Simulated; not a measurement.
# BrIn, Hartree-Fock: a self-consistent calculation at fixed positions

Program: an electronic-structure code (development build), plane waves with its own PAW datasets. The cell is a known structure type with other elements put in, at an estimated volume. It was generated, and needn't be a real material.

## Input

Lengths are in Å, energies in eV and positions fractional. Keys for the starting density, mixing and convergence are left out.

```yaml
crystal:
  lattice:
    - [4.134089, 0.0, 0.0]
    - [0.0, 4.134089, 0.0]
    - [0.0, 0.0, 4.134089]
  atoms:
    - { symbol: Br, position: [0.0, 0.0, 0.0] }
    - { symbol: In, position: [0.5, 0.5, 0.5] }
kpoints:
  mp_grid: { grid: [3, 3, 3], shift: [0, 0, 0] }
magnetization:
  spin_polarized: false
scf:
  occupations: { method: fermi_dirac }
hamiltonian:
  pseudopotentials: { kind: paw }
  xc: hf
basis:
  ecutwfc: 420
```

## Result

The hybrid ran on the mesh above. Its free energy and density were then corrected to a 4×4×4 mesh, by adding the change that a PBE run showed between the two meshes.

- Free energy: -8284.7943 eV per cell, -4142.3972 eV per atom (its zero depends on the PAW datasets)
- Valence electrons: 20
- k-points at the start of the run: 4
- Spin: not polarised

Electrons near each atom are the smooth valence density's integral over a sphere (radii in Å: Br 1.40, In 1.40). The spheres may overlap, only waves up to 11 Å⁻¹ are summed, and the values aren't ionic charges.

| Atom | Electrons |
|---|---|
| Br 1 | 6.13 |
| In 2 | 11.12 |

Long-wave Fourier components of the smooth valence density, as the integral over the cell of the density times exp(-iG·r), in electrons:

| h k l | d, Å | Re | Im |
|---|---|---|---|
| 0 0 1 | 4.134 | -4.76 | 0.00 |
| 0 1 0 | 4.134 | -4.76 | 0.00 |
| 1 0 0 | 4.134 | -4.76 | 0.00 |
| 0 1 1 | 2.923 | 10.1 | 0.00 |
| 0 1 -1 | 2.923 | 10.1 | 0.00 |
| 1 0 1 | 2.923 | 10.1 | 0.00 |
| 1 0 -1 | 2.923 | 10.1 | 0.00 |
| 1 1 0 | 2.923 | 10.1 | 0.00 |
| 1 -1 0 | 2.923 | 10.1 | 0.00 |
| 1 1 1 | 2.387 | -4.55 | 0.00 |
| 1 1 -1 | 2.387 | -4.55 | 0.00 |
| 1 -1 1 | 2.387 | -4.55 | 0.00 |
| 1 -1 -1 | 2.387 | -4.55 | 0.00 |
| 0 0 2 | 2.067 | 5.91 | 0.00 |

This state isn't known to be the ground state.
